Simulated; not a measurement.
# Ga2H2Ge2Ca2, a composed functional: a self-consistent calculation at fixed positions

Program: an electronic-structure code (development build), plane waves with its own PAW datasets. The cell is strained, with displaced atoms. It was generated, and needn't be a real material.

## Input

Lengths are in Å, energies in eV and positions fractional. Keys for the starting density, mixing and convergence are left out.

```yaml
crystal:
  lattice:
    - [6.121255, 3.39771, -0.299073]
    - [-2.161672, 3.607729, -0.019415]
    - [-0.161678, -0.119267, 4.768096]
  atoms:
    - { symbol: Ga, position: [0.333383, 0.011613, 0.589967] }
    - { symbol: Ga, position: [0.850841, 0.481331, 0.549765] }
    - { symbol: H, position: [0.319921, 0.006689, 0.983052] }
    - { symbol: H, position: [0.844051, 0.50168, 0.855059] }
    - { symbol: Ge, position: [0.167, 0.488797, 0.422013] }
    - { symbol: Ge, position: [0.641395, 0.989434, 0.416727] }
    - { symbol: Ca, position: [0.002552, 0.984138, 0.956386] }
    - { symbol: Ca, position: [0.473516, 0.515119, 0.99608] }
kpoints:
  mp_grid: { grid: [3, 4, 4], shift: [0.5, 0.5, 0.0] }
magnetization:
  spin_polarized: false
scf:
  occupations: { method: fermi_dirac, width: 0.1213 }
  lower_state_search: "off"
hamiltonian:
  pseudopotentials: { kind: paw }
  xc: { exchange: { slater: 0.21, b88: 0.79 }, correlation: pbe }
basis:
  ecutwfc: 420
```

## Result

- Free energy: -19740.6191 eV per cell, -2467.5774 eV per atom (its zero depends on the PAW datasets)
- Energy extrapolated to zero smearing: -19740.6145 eV per cell
- Valence electrons: 76
- k-points at the start of the run: 24
- Spin: not polarised

Electrons near each atom are the smooth valence density's integral over a sphere (radii in Å: Ga 1.40, H 0.66, Ge 1.40, Ca 1.40). The spheres may overlap, only waves up to 11 Å⁻¹ are summed, and the values aren't ionic charges.

| Atom | Electrons |
|---|---|
| Ga 1 | 12.29 |
| Ga 2 | 12.49 |
| H 3 | 0.64 |
| H 4 | 0.74 |
| Ge 5 | 13.14 |
| Ge 6 | 13.05 |
| Ca 7 | 8.47 |
| Ca 8 | 8.48 |

Long-wave Fourier components of the smooth valence density, as its integral over the cell times exp(-iG·r), in electrons:

| h k l | d, Å | Re | Im |
|---|---|---|---|
| 1 0 0 | 6.979 | -0.39 | -3.54 |
| 0 0 1 | 4.755 | -24.4 | 0.75 |
| 0 1 0 | 4.203 | 0.04 | -0.70 |
| 1 0 -1 | 4.094 | -2.16 | -3.07 |
| 1 0 1 | 3.783 | 1.06 | 1.08 |
| 1 -1 0 | 3.655 | -10.2 | 1.74 |
| 1 1 0 | 3.548 | -11.8 | -0.49 |
| 2 0 0 | 3.489 | -3.92 | 1.55 |
| 0 1 -1 | 3.167 | 0.68 | -0.07 |
| 0 1 1 | 3.131 | 1.72 | 5.54 |
| 1 -1 -1 | 2.947 | 12.7 | -3.54 |
| 2 0 -1 | 2.934 | 38.2 | 1.84 |
| 1 1 -1 | 2.918 | 14.9 | -2.49 |
| 1 -1 1 | 2.851 | 41.8 | 0.57 |

This state isn't known to be the ground state.
